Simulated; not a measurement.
# Hf2Ge2Te8, PBE: a self-consistent calculation at fixed positions

Program: an electronic-structure code (development build), plane waves with its own PAW datasets. The cell is a slab in vacuum. It was generated, and needn't be a real material.

## Input

Lengths are in Å, energies in eV and positions fractional. Keys for the starting density, mixing and convergence are left out.

```yaml
crystal:
  lattice:
    - [4.069449, 0.0, 0.0]
    - [0.185111, -11.189792, 0.0]
    - [0.0, 0.0, 15.182767]
  atoms:
    - { symbol: Hf, position: [0.947408, 0.767327, 0.311448] }
    - { symbol: Hf, position: [0.479843, 0.26761, 0.111778] }
    - { symbol: Ge, position: [0.430891, 0.480475, 0.243388] }
    - { symbol: Ge, position: [0.872676, 0.950535, 0.202149] }
    - { symbol: Te, position: [0.322504, 0.765955, 0.461154] }
    - { symbol: Te, position: [0.406747, 0.260503, 0.493522] }
    - { symbol: Te, position: [0.376871, 0.961251, 0.351343] }
    - { symbol: Te, position: [0.98722, 0.473827, 0.041895] }
    - { symbol: Te, position: [0.420378, 0.710928, 0.180508] }
    - { symbol: Te, position: [0.834401, 0.211997, 0.23709] }
    - { symbol: Te, position: [0.497957, 0.970589, 0.07876] }
    - { symbol: Te, position: [0.831196, 0.523332, 0.340323] }
kpoints:
  mp_grid: { grid: [5, 2, 1], shift: [0.0, 0.0, 0.0] }
magnetization:
  spin_polarized: false
scf:
  occupations: { method: fermi_dirac, width: 0.0224 }
  lower_state_search: "off"
hamiltonian:
  pseudopotentials: { kind: paw }
  xc: pbe
basis:
  ecutwfc: 420
```

## Result

- Free energy: -95870.2598 eV per cell, -7989.1883 eV per atom (its zero depends on the PAW datasets)
- Energy extrapolated to zero smearing: -95870.2451 eV per cell
- Valence electrons: 208
- k-points at the start of the run: 6
- Spin: not polarised

Electrons near each atom are the smooth valence density's integral over a sphere (radii in Å: Hf 1.40, Ge 1.40, Te 1.40). The spheres may overlap, only waves up to 11 Å⁻¹ are summed, and the values aren't ionic charges.

| Atom | Electrons |
|---|---|
| Hf 1 | 24.05 |
| Hf 2 | 23.79 |
| Ge 3 | 13.01 |
| Ge 4 | 12.92 |
| Te 5 | 14.11 |
| Te 6 | 13.82 |
| Te 7 | 14.10 |
| Te 8 | 13.95 |
| Te 9 | 14.16 |
| Te 10 | 14.24 |
| Te 11 | 14.14 |
| Te 12 | 14.33 |

Long-wave Fourier components of the smooth valence density, as its integral over the cell times exp(-iG·r), in electrons:

| h k l | d, Å | Re | Im |
|---|---|---|---|
| 0 0 1 | 15.183 | 2.73 | -138 |
| 0 1 0 | 11.190 | -0.60 | 8.57 |
| 0 1 1 | 9.008 | 12.5 | -26.8 |
| 0 1 -1 | 9.008 | -19.8 | -21.9 |
| 0 0 2 | 7.591 | -23.2 | -13.3 |
| 0 1 2 | 6.282 | -41.0 | -24.3 |
| 0 1 -2 | 6.282 | 35.2 | -18.4 |
| 0 2 0 | 5.595 | -22.5 | 23.6 |
| 0 2 1 | 5.250 | 35.4 | 13.4 |
| 0 2 -1 | 5.250 | 12.5 | -6.48 |
| 0 0 3 | 5.061 | -4.84 | -13.2 |
| 0 1 3 | 4.611 | -20.4 | 19.6 |
| 0 1 -3 | 4.611 | -0.10 | 31.7 |
| 0 2 2 | 4.504 | -1.72 | 16.5 |

This state isn't known to be the ground state.
